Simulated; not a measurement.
# Cu3CdYb, HSE06: a self-consistent calculation at fixed positions

Program: an electronic-structure code (development build), plane waves with its own PAW datasets. The cell is a crystal's, with a point defect. It was generated, and needn't be a real material.

## Input

Lengths are in Å, energies in eV and positions fractional. Keys for the starting density, mixing and convergence are left out.

```yaml
crystal:
  lattice:
    - [-0.202787, 3.366476, 3.466]
    - [3.560567, -0.249511, 3.512724]
    - [3.513462, 3.366096, -0.202406]
  atoms:
    - { symbol: Cu, position: [0.943081, 0.379446, 0.331885], spin: 1.0 }
    - { symbol: Cu, position: [0.419388, 0.321035, 0.853908], spin: 1.0 }
    - { symbol: Cu, position: [0.365168, 0.881314, 0.411184], spin: 1.0 }
    - { symbol: Cd, position: [0.976178, 0.008409, 0.997142], spin: 0.0 }
    - { symbol: Yb, position: [0.824094, 0.725895, 0.747568], spin: 1.0 }
kpoints:
  mp_grid: { grid: [3, 3, 3], shift: [0, 0, 0] }
magnetization:
  spin_polarized: true
scf:
  occupations: { method: fermi_dirac }
hamiltonian:
  pseudopotentials: { kind: paw }
  xc: hse06
basis:
  ecutwfc: 420
```

## Result

The hybrid ran on the mesh above. Its free energy and density were then corrected to a 4×4×4 mesh, by adding the change that a PBE run showed between the two meshes.

- Free energy: -41923.5747 eV per cell, -8384.7149 eV per atom (its zero depends on the PAW datasets)
- Valence electrons: 101
- k-points at the start of the run: 14
- Spin: collinear
- Total spin moment of the cell: about -0.6 μB

Electrons near each atom are the smooth valence density's integral over a sphere (radii in Å: Cu 1.40, Cd 1.40, Yb 1.40). The spheres may overlap, only waves up to 11 Å⁻¹ are summed, and the values aren't ionic charges. The spin moments are the program's own, from other spheres that don't overlap.

| Atom | Electrons | Spin moment, μB |
|---|---|---|
| Cu 1 | 18.53 | -0.05 |
| Cu 2 | 18.54 | -0.05 |
| Cu 3 | 18.53 | -0.05 |
| Cd 4 | 18.85 | -0.04 |
| Yb 5 | 22.27 | -0.05 |

Long-wave Fourier components of the smooth valence density, as its integral over the cell times exp(-iG·r), in electrons:

| h k l | d, Å | Re | Im |
|---|---|---|---|
| 0 1 0 | 4.257 | 6.19 | 3.31 |
| 0 0 1 | 4.178 | 3.67 | 9.62 |
| 1 0 0 | 4.174 | 14.7 | 5.09 |
| 1 1 1 | 3.871 | -21.4 | 19.7 |
| 0 1 1 | 3.629 | -3.73 | -17.4 |
| 1 1 0 | 3.581 | -9.82 | -7.01 |
| 1 0 1 | 3.478 | -3.64 | -5.10 |
| 1 0 -1 | 2.611 | 15.6 | 12.7 |
| 1 -1 0 | 2.607 | 9.28 | -10.3 |
| 0 1 -1 | 2.591 | 13.3 | -8.13 |
| 1 2 1 | 2.491 | 37.5 | 5.73 |
| 1 1 2 | 2.425 | 37.4 | -11.0 |
| 2 1 1 | 2.409 | 36.2 | -2.37 |
| 1 -1 -1 | 2.236 | 15.3 | -38.9 |

This state isn't known to be the ground state.
